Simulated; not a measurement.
# CdAu, HSE06: a self-consistent calculation at fixed positions

Program: an electronic-structure code (development build), plane waves with its own PAW datasets. The cell is a known structure type with other elements put in, at an estimated volume. It was generated, and needn't be a real material.

## Input

Lengths are in Å, energies in eV and positions fractional. Keys for the starting density, mixing and convergence are left out.

```yaml
crystal:
  lattice:
    - [3.095083, 0.0, 0.0]
    - [0.0, 3.095083, 0.0]
    - [0.0, 0.0, 3.711932]
  atoms:
    - { symbol: Cd, position: [0.0, 0.0, 0.0] }
    - { symbol: Au, position: [0.5, 0.5, 0.5] }
kpoints:
  mp_grid: { grid: [4, 4, 3], shift: [0, 0, 0] }
magnetization:
  spin_polarized: false
scf:
  occupations: { method: fermi_dirac }
hamiltonian:
  pseudopotentials: { kind: paw }
  xc: hse06
basis:
  ecutwfc: 420
```

## Result

The hybrid ran on the mesh above. Its free energy and density were then corrected to a 6×6×5 mesh, by adding the change that a PBE run showed between the two meshes.

- Free energy: -21410.7490 eV per cell, -10705.3745 eV per atom (its zero depends on the PAW datasets)
- Valence electrons: 39
- k-points at the start of the run: 12
- Spin: not polarised

Electrons near each atom are the smooth valence density's integral over a sphere (radii in Å: Cd 1.40, Au 1.40). The spheres may overlap, only waves up to 11 Å⁻¹ are summed, and the values aren't ionic charges.

| Atom | Electrons |
|---|---|
| Cd 1 | 18.84 |
| Au 2 | 17.92 |

Long-wave Fourier components of the smooth valence density, as the integral over the cell of the density times exp(-iG·r), in electrons:

| h k l | d, Å | Re | Im |
|---|---|---|---|
| 0 0 1 | 3.712 | 1.46 | 0.00 |
| 0 1 0 | 3.095 | 1.68 | 0.00 |
| 1 0 0 | 3.095 | 1.68 | 0.00 |
| 0 1 1 | 2.377 | 20.2 | 0.00 |
| 0 1 -1 | 2.377 | 20.2 | 0.00 |
| 1 0 1 | 2.377 | 20.2 | 0.00 |
| 1 0 -1 | 2.377 | 20.2 | 0.00 |
| 1 1 0 | 2.189 | 18.4 | 0.00 |
| 1 -1 0 | 2.189 | 18.4 | 0.00 |
| 1 1 1 | 1.885 | 2.23 | 0.00 |
| 1 1 -1 | 1.885 | 2.23 | 0.00 |
| 1 -1 1 | 1.885 | 2.23 | 0.00 |
| 1 -1 -1 | 1.885 | 2.23 | 0.00 |
| 0 0 2 | 1.856 | 14.6 | 0.00 |

This state isn't known to be the ground state.
